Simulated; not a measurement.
# Dy4Ge4Zr2, PBE: a self-consistent calculation at fixed positions

Program: an electronic-structure code (development build), plane waves with its own PAW datasets. The cell is a known structure type with other elements put in, at an estimated volume. It was generated, and needn't be a real material.

## Input

Lengths are in Å, energies in eV and positions fractional. Keys for the starting density, mixing and convergence are left out.

```yaml
crystal:
  lattice:
    - [7.1779875, 0.0, 0.0]
    - [0.0, 7.1779875, 0.0]
    - [0.0, 0.0, 4.38819524]
  atoms:
    - { symbol: Dy, position: [0.17662, 0.67662, 0.5] }
    - { symbol: Dy, position: [0.32338, 0.17662, 0.5] }
    - { symbol: Dy, position: [0.82338, 0.32338, 0.5] }
    - { symbol: Dy, position: [0.67662, 0.82338, 0.5] }
    - { symbol: Ge, position: [0.6275, 0.1275, 0.0] }
    - { symbol: Ge, position: [0.8725, 0.6275, 0.0] }
    - { symbol: Ge, position: [0.3725, 0.8725, 0.0] }
    - { symbol: Ge, position: [0.1275, 0.3725, 0.0] }
    - { symbol: Zr, position: [0.0, 0.0, 0.0] }
    - { symbol: Zr, position: [0.5, 0.5, 0.0] }
kpoints:
  mp_grid: { grid: [3, 3, 4], shift: [0.0, 0.0, 0.0] }
magnetization:
  spin_polarized: false
scf:
  occupations: { method: fermi_dirac }
hamiltonian:
  pseudopotentials: { kind: paw }
  xc: pbe
basis:
  ecutwfc: 420
```

## Result

- Free energy: -67961.7170 eV per cell, -6796.1717 eV per atom (its zero depends on the PAW datasets)
- Energy extrapolated to zero smearing: -67960.2157 eV per cell
- Valence electrons: 160
- k-points at the start of the run: 9
- Spin: not polarised

Electrons near each atom are the smooth valence density's integral over a sphere (radii in Å: Dy 1.40, Ge 1.40, Zr 1.40). The spheres may overlap, only waves up to 11 Å⁻¹ are summed, and the values aren't ionic charges.

| Atom | Electrons |
|---|---|
| Dy 1 | 17.96 |
| Dy 2 | 17.96 |
| Dy 3 | 17.96 |
| Dy 4 | 17.96 |
| Ge 5 | 13.15 |
| Ge 6 | 13.15 |
| Ge 7 | 13.15 |
| Ge 8 | 13.15 |
| Zr 9 | 9.92 |
| Zr 10 | 9.92 |

Long-wave Fourier components of the smooth valence density, as its integral over the cell times exp(-iG·r), in electrons:

| h k l | d, Å | Re | Im |
|---|---|---|---|
| 1 1 0 | 5.076 | -18.3 | 0.00 |
| 1 -1 0 | 5.076 | -18.3 | 0.00 |
| 0 0 1 | 4.388 | 0.27 | 0.00 |
| 0 2 0 | 3.589 | -21.6 | 0.00 |
| 2 0 0 | 3.589 | -21.6 | 0.00 |
| 1 1 1 | 3.320 | 3.94 | 0.00 |
| 1 1 -1 | 3.320 | 3.94 | 0.00 |
| 1 -1 1 | 3.320 | 3.94 | 0.00 |
| 1 -1 -1 | 3.320 | 3.94 | 0.00 |
| 1 2 0 | 3.210 | -8.82 | 0.00 |
| 1 -2 0 | 3.210 | 8.82 | 0.00 |
| 2 1 0 | 3.210 | 8.82 | 0.00 |
| 2 -1 0 | 3.210 | -8.82 | 0.00 |
| 0 2 1 | 2.778 | 38.3 | 0.00 |

This state isn't known to be the ground state.
